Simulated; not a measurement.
# CdNb3, r2SCAN: a self-consistent calculation at fixed positions

Program: an electronic-structure code (development build), plane waves with its own PAW datasets. The cell is disordered. It was generated, and needn't be a real material.

## Input

Lengths are in Å, energies in eV and positions fractional. Keys for the starting density, mixing and convergence are left out.

```yaml
crystal:
  lattice:
    - [4.915876, 0.457464, 1.768821]
    - [0.721076, 6.695625, 0.849284]
    - [0.206679, -0.639596, 4.72199]
  atoms:
    - { symbol: Cd, position: [0.756154, 0.06409, 0.877548] }
    - { symbol: Nb, position: [0.520875, 0.37306, 0.473087] }
    - { symbol: Nb, position: [0.854849, 0.575513, 0.848719] }
    - { symbol: Nb, position: [0.197553, 0.872549, 0.202357] }
kpoints:
  mp_grid: { grid: [4, 3, 4], shift: [0.0, 0.5, 0.5] }
magnetization:
  spin_polarized: false
scf:
  occupations: { method: fermi_dirac, width: 0.0509 }
  lower_state_search: "off"
hamiltonian:
  pseudopotentials: { kind: paw }
  xc: r2scan
basis:
  ecutwfc: 500
```

## Result

- Free energy: -21947.8230 eV per cell, -5486.9557 eV per atom (its zero depends on the PAW datasets)
- Energy extrapolated to zero smearing: -21947.7859 eV per cell
- Valence electrons: 59
- k-points at the start of the run: 24
- Spin: not polarised

Electrons near each atom are the smooth valence density's integral over a sphere (radii in Å: Cd 1.40, Nb 1.40). The spheres may overlap, only waves up to 11 Å⁻¹ are summed, and the values aren't ionic charges.

| Atom | Electrons |
|---|---|
| Cd 1 | 18.66 |
| Nb 2 | 10.77 |
| Nb 3 | 10.77 |
| Nb 4 | 10.71 |

Long-wave Fourier components of the smooth valence density, as its integral over the cell times exp(-iG·r), in electrons:

| h k l | d, Å | Re | Im |
|---|---|---|---|
| 0 1 0 | 6.579 | 6.76 | -2.00 |
| 1 0 0 | 4.737 | 0.08 | 16.6 |
| 0 0 1 | 4.424 | 10.8 | 8.56 |
| 1 1 0 | 4.390 | 14.2 | 12.7 |
| 1 0 1 | 4.082 | -11.5 | 15.4 |
| 0 1 -1 | 3.845 | 7.55 | 6.16 |
| 1 1 1 | 3.679 | -12.9 | -7.46 |
| 0 1 1 | 3.519 | 18.2 | 4.62 |
| 1 -1 0 | 3.462 | -5.50 | -6.52 |
| 1 -1 1 | 3.291 | -20.2 | 6.97 |
| 0 2 0 | 3.290 | 13.7 | -1.61 |
| 1 2 0 | 3.080 | 22.5 | 4.54 |
| 0 2 -1 | 2.769 | -8.81 | -22.8 |
| 1 0 -1 | 2.760 | 26.7 | 6.88 |

This state isn't known to be the ground state.
